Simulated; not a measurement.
# Cu2O2, PBE with spin-orbit coupling: a self-consistent calculation at fixed positions

Program: an electronic-structure code (development build), plane waves with its own PAW datasets. The cell is a known structure type with other elements put in, at an estimated volume. It was generated, and needn't be a real material.

## Input

Lengths are in Å, energies in eV and positions fractional. Keys for the starting density, mixing and convergence are left out.

```yaml
crystal:
  lattice:
    - [2.931244, 2.931244, 0.0]
    - [0.0, 2.931244, 5.080823]
    - [2.931244, 0.0, 5.080823]
  atoms:
    - { symbol: Cu, position: [0.0, 0.0, 0.0], spin: 1, spin_axis: [0.49972, 0.0, 0.86619] }
    - { symbol: Cu, position: [0.5, 0.5, 0.5], spin: 1, spin_axis: [0.49972, 0.0, 0.86619] }
    - { symbol: O, position: [0.25, 0.25, 0.25] }
    - { symbol: O, position: [0.75, 0.75, 0.75] }
kpoints:
  mp_grid: { grid: [5, 5, 5], shift: [0.0, 0.5, 0.5] }
magnetization:
  noncollinear: true
  spin_orbit: true
scf:
  occupations: { method: gaussian, width: 0.0137 }
hamiltonian:
  pseudopotentials: { kind: paw_fr }
  xc: pbe
basis:
  ecutwfc: 420
```

## Result

- Free energy: -14373.5507 eV per cell, -3593.3877 eV per atom (its zero depends on the PAW datasets)
- Energy extrapolated to zero smearing: -14373.5506 eV per cell
- Valence electrons: 50
- k-points at the start of the run: 125 (the crystal's symmetry wasn't imposed)
- Spin: spinor wavefunctions
- Total spin moment of the cell: about (-2.4, 0.0, 0.9) μB

Electrons near each atom are the smooth valence density's integral over a sphere (radii in Å: Cu 1.40, O 0.95). The spheres may overlap, only waves up to 11 Å⁻¹ are summed, and the values aren't ionic charges. The spin moments are the program's own, under a smooth weight round each atom that overlaps its neighbours', so an atom can show some of a neighbour's spin and they needn't add up to the total.

| Atom | Electrons | Spin moment (x, y, z), μB |
|---|---|---|
| Cu 1 | 17.88 | 0.03, 0.00, -0.01 |
| Cu 2 | 17.88 | 0.03, 0.00, -0.01 |
| O 3 | 5.11 | -1.18, 0.14, 0.45 |
| O 4 | 5.11 | -1.18, -0.14, 0.45 |

Long-wave Fourier components of the smooth valence density, as its integral over the cell times exp(-iG·r), in electrons:

| h k l | d, Å | Re | Im |
|---|---|---|---|
| 0 1 1 | 5.081 | 23.1 | 0.00 |
| 1 0 1 | 2.931 | 20.2 | 0.00 |
| 1 1 0 | 2.931 | 20.2 | 0.00 |
| 0 2 2 | 2.540 | 34.3 | 0.00 |
| 1 2 1 | 2.539 | 34.3 | 0.00 |
| 1 0 -1 | 2.539 | 34.3 | 0.00 |
| 1 -1 0 | 2.539 | 34.3 | 0.00 |
| 1 1 2 | 2.539 | 34.3 | 0.00 |
| 2 1 1 | 2.073 | 29.6 | 0.00 |
| 0 1 -1 | 2.073 | 29.6 | 0.00 |
| 1 -2 -1 | 1.920 | 17.1 | 0.00 |
| 1 2 3 | 1.920 | 17.1 | 0.00 |
| 1 3 2 | 1.920 | 17.1 | 0.00 |
| 1 -1 -2 | 1.920 | 17.1 | 0.00 |

This state isn't known to be the ground state.
